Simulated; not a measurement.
# Al2K2O4, PBEsol: a self-consistent calculation at fixed positions

Program: an electronic-structure code (development build), plane waves with its own PAW datasets. The cell is strained, with displaced atoms. It was generated, and needn't be a real material.

## Input

Lengths are in Å, energies in eV and positions fractional. Keys for the starting density, mixing and convergence are left out.

```yaml
crystal:
  lattice:
    - [-0.002617, 3.856235, 3.857186]
    - [3.851946, -9.9e-05, 3.854669]
    - [3.852586, 3.854357, -0.000739]
  atoms:
    - { symbol: Al, position: [0.12596, 0.088984, 0.143512] }
    - { symbol: Al, position: [0.882719, 0.842554, 0.897772] }
    - { symbol: K, position: [0.365755, 0.394772, 0.35824] }
    - { symbol: K, position: [0.643459, 0.636532, 0.621862] }
    - { symbol: O, position: [0.007924, 0.007839, 0.993165] }
    - { symbol: O, position: [0.502728, 0.988479, 0.992439] }
    - { symbol: O, position: [0.0016, 0.025137, 0.481923] }
    - { symbol: O, position: [0.02765, 0.50458, 0.973531] }
kpoints:
  mp_grid: { grid: [4, 4, 4], shift: [0.5, 0.0, 0.0] }
magnetization:
  spin_polarized: false
scf:
  occupations: { method: fermi_dirac }
  lower_state_search: "off"
hamiltonian:
  pseudopotentials: { kind: paw }
  xc: pbesol
basis:
  ecutwfc: 420
```

## Result

- Free energy: -6332.1276 eV per cell, -791.5159 eV per atom (its zero depends on the PAW datasets)
- Energy extrapolated to zero smearing: -6332.1276 eV per cell
- Valence electrons: 48
- k-points at the start of the run: 32
- Spin: not polarised

Electrons near each atom are the smooth valence density's integral over a sphere (radii in Å: Al 1.40, K 1.40, O 0.95). The spheres may overlap, only waves up to 11 Å⁻¹ are summed, and the values aren't ionic charges.

| Atom | Electrons |
|---|---|
| Al 1 | 6.37 |
| Al 2 | 5.65 |
| K 3 | 7.82 |
| K 4 | 7.82 |
| O 5 | 5.91 |
| O 6 | 5.86 |
| O 7 | 5.88 |
| O 8 | 5.89 |

Long-wave Fourier components of the smooth valence density, as the integral over the cell of the density times exp(-iG·r), in electrons:

| h k l | d, Å | Re | Im |
|---|---|---|---|
| 1 0 0 | 4.454 | 4.33 | -1.00 |
| 0 0 1 | 4.451 | 3.91 | -0.02 |
| 0 1 0 | 4.450 | 3.22 | 0.76 |
| 1 1 1 | 4.450 | -2.55 | -1.15 |
| 1 1 0 | 3.856 | -0.67 | -0.53 |
| 1 0 1 | 3.855 | -1.49 | -0.85 |
| 0 1 1 | 3.854 | -0.17 | 0.12 |
| 2 1 1 | 2.727 | -9.43 | 1.89 |
| 1 0 -1 | 2.727 | 9.45 | -1.75 |
| 1 -1 0 | 2.726 | 9.62 | 2.09 |
| 0 1 -1 | 2.726 | 9.74 | 0.57 |
| 1 1 2 | 2.725 | -9.49 | -0.92 |
| 1 2 1 | 2.725 | -9.35 | 0.66 |
| 2 1 0 | 2.326 | 13.5 | -0.69 |

This state isn't known to be the ground state.
